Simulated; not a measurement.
# TeRb2Cl6, r2SCAN: a self-consistent calculation at fixed positions

Program: an electronic-structure code (development build), plane waves with its own PAW datasets. The cell is disordered. It was generated, and needn't be a real material. It carries a charge of -2 e.

## Input

Lengths are in Å, energies in eV and positions fractional. Keys for the starting density, mixing and convergence are left out.

```yaml
crystal:
  lattice:
    - [6.156556, -0.632453, -0.504706]
    - [0.25605, 6.360559, -0.477314]
    - [-0.958786, -1.094858, 7.624255]
  atoms:
    - { symbol: Te, position: [0.612366, 0.531996, 0.42303] }
    - { symbol: Rb, position: [0.129532, 0.908715, 0.58095] }
    - { symbol: Rb, position: [0.334263, 0.51939, 0.953123] }
    - { symbol: Cl, position: [0.608648, 0.076319, 0.453126] }
    - { symbol: Cl, position: [0.249063, 0.030166, 0.189523] }
    - { symbol: Cl, position: [0.905468, 0.184626, 0.009304] }
    - { symbol: Cl, position: [0.799986, 0.87108, 0.161418] }
    - { symbol: Cl, position: [0.669741, 0.84132, 0.771999] }
    - { symbol: Cl, position: [0.77918, 0.388402, 0.74841] }
kpoints:
  mp_grid: { grid: [3, 3, 3], shift: [0.5, 0.0, 0.5] }
magnetization:
  spin_polarized: false
scf:
  occupations: { method: cold, width: 0.0201 }
  lower_state_search: "off"
hamiltonian:
  pseudopotentials: { kind: paw }
  xc: r2scan
total_charge: -2
basis:
  ecutwfc: 500
```

## Result

- Free energy: -20049.8211 eV per cell, -2227.7579 eV per atom (its zero depends on the PAW datasets)
- Energy extrapolated to zero smearing: -20049.8213 eV per cell
- Valence electrons: 78
- k-points at the start of the run: 14
- Spin: not polarised

Electrons near each atom are the smooth valence density's integral over a sphere (radii in Å: Te 1.40, Rb 1.40, Cl 1.28). The spheres may overlap, only waves up to 11 Å⁻¹ are summed, and the values aren't ionic charges.

| Atom | Electrons |
|---|---|
| Te 1 | 13.96 |
| Rb 2 | 7.47 |
| Rb 3 | 7.47 |
| Cl 4 | 6.22 |
| Cl 5 | 6.21 |
| Cl 6 | 6.18 |
| Cl 7 | 6.23 |
| Cl 8 | 6.21 |
| Cl 9 | 6.21 |

Long-wave Fourier components of the smooth valence density, as the integral over the cell of the density times exp(-iG·r), in electrons:

| h k l | d, Å | Re | Im |
|---|---|---|---|
| 0 0 1 | 7.412 | -5.30 | -1.96 |
| 0 1 0 | 6.197 | 2.01 | 3.71 |
| 1 0 0 | 6.068 | -8.81 | 16.0 |
| 0 1 -1 | 5.419 | 2.64 | -0.19 |
| 1 0 -1 | 5.254 | 13.4 | -11.3 |
| 1 -1 0 | 4.572 | 12.4 | -1.74 |
| 0 1 1 | 4.286 | 2.06 | -8.37 |
| 1 0 1 | 4.284 | 8.36 | -3.71 |
| 1 1 -1 | 4.172 | -3.69 | 6.04 |
| 1 1 0 | 4.132 | 12.4 | -8.81 |
| 1 -1 1 | 3.923 | -5.74 | 9.85 |
| 1 -1 -1 | 3.861 | 3.47 | 25.8 |
| 0 0 2 | 3.706 | 7.37 | 3.43 |
| 0 1 -2 | 3.570 | -8.53 | 14.2 |

This state isn't known to be the ground state.
